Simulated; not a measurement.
# Nb3Cl3Sn3, PBE: a self-consistent calculation at fixed positions

Program: an electronic-structure code (development build), plane waves with its own PAW datasets. The cell is a known structure type with other elements put in, at an estimated volume. It was generated, and needn't be a real material.

## Input

Lengths are in Å, energies in eV and positions fractional. Keys for the starting density, mixing and convergence are left out.

```yaml
crystal:
  lattice:
    - [7.401191, 0.0, 0.0]
    - [-3.700596, 6.409624, 0.0]
    - [0.0, 0.0, 4.109132]
  atoms:
    - { symbol: Nb, position: [0.582, 0.0, 0.5] }
    - { symbol: Nb, position: [0.418, 0.418, 0.5] }
    - { symbol: Nb, position: [0.0, 0.582, 0.5] }
    - { symbol: Cl, position: [0.252, 0.0, 0.0] }
    - { symbol: Cl, position: [0.748, 0.748, 0.0] }
    - { symbol: Cl, position: [0.0, 0.252, 0.0] }
    - { symbol: Sn, position: [0.3333, 0.6667, 0.0] }
    - { symbol: Sn, position: [0.6667, 0.3333, 0.0] }
    - { symbol: Sn, position: [0.0, 0.0, 0.5] }
kpoints:
  mp_grid: { grid: [3, 3, 5], shift: [0.0, 0.0, 0.5] }
magnetization:
  spin_polarized: false
scf:
  occupations: { method: methfessel_paxton, width: 0.0824 }
  lower_state_search: "off"
hamiltonian:
  pseudopotentials: { kind: paw }
  xc: pbe
basis:
  ecutwfc: 420
```

## Result

- Free energy: -34961.8360 eV per cell, -3884.6484 eV per atom (its zero depends on the PAW datasets)
- Energy extrapolated to zero smearing: -34961.8371 eV per cell
- Valence electrons: 102
- k-points at the start of the run: 12
- Spin: not polarised

Electrons near each atom are the smooth valence density's integral over a sphere (radii in Å: Nb 1.40, Cl 1.28, Sn 1.40). The spheres may overlap, only waves up to 11 Å⁻¹ are summed, and the values aren't ionic charges.

| Atom | Electrons |
|---|---|
| Nb 1 | 11.02 |
| Nb 2 | 11.01 |
| Nb 3 | 11.02 |
| Cl 4 | 6.23 |
| Cl 5 | 6.23 |
| Cl 6 | 6.23 |
| Sn 7 | 12.34 |
| Sn 8 | 12.34 |
| Sn 9 | 12.23 |

Long-wave Fourier components of the smooth valence density, as its integral over the cell times exp(-iG·r), in electrons:

| h k l | d, Å | Re | Im |
|---|---|---|---|
| 1 0 0 | 6.410 | -2.39 | 0.00 |
| 0 1 0 | 6.410 | -2.39 | 0.00 |
| 1 -1 0 | 6.410 | -2.40 | 0.00 |
| 0 0 1 | 4.109 | -2.11 | 0.00 |
| 1 1 0 | 3.701 | 14.1 | 6.24 |
| 2 -1 0 | 3.701 | 14.1 | -6.24 |
| 1 -2 0 | 3.701 | 14.1 | 6.24 |
| 1 0 1 | 3.459 | -8.45 | 0.00 |
| 1 0 -1 | 3.459 | -8.45 | 0.00 |
| 0 1 1 | 3.459 | -8.45 | 0.00 |
| 0 1 -1 | 3.459 | -8.45 | 0.00 |
| 1 -1 1 | 3.459 | -8.46 | 0.00 |
| 1 -1 -1 | 3.459 | -8.46 | 0.00 |
| 2 0 0 | 3.205 | 10.7 | 0.00 |

This state isn't known to be the ground state.
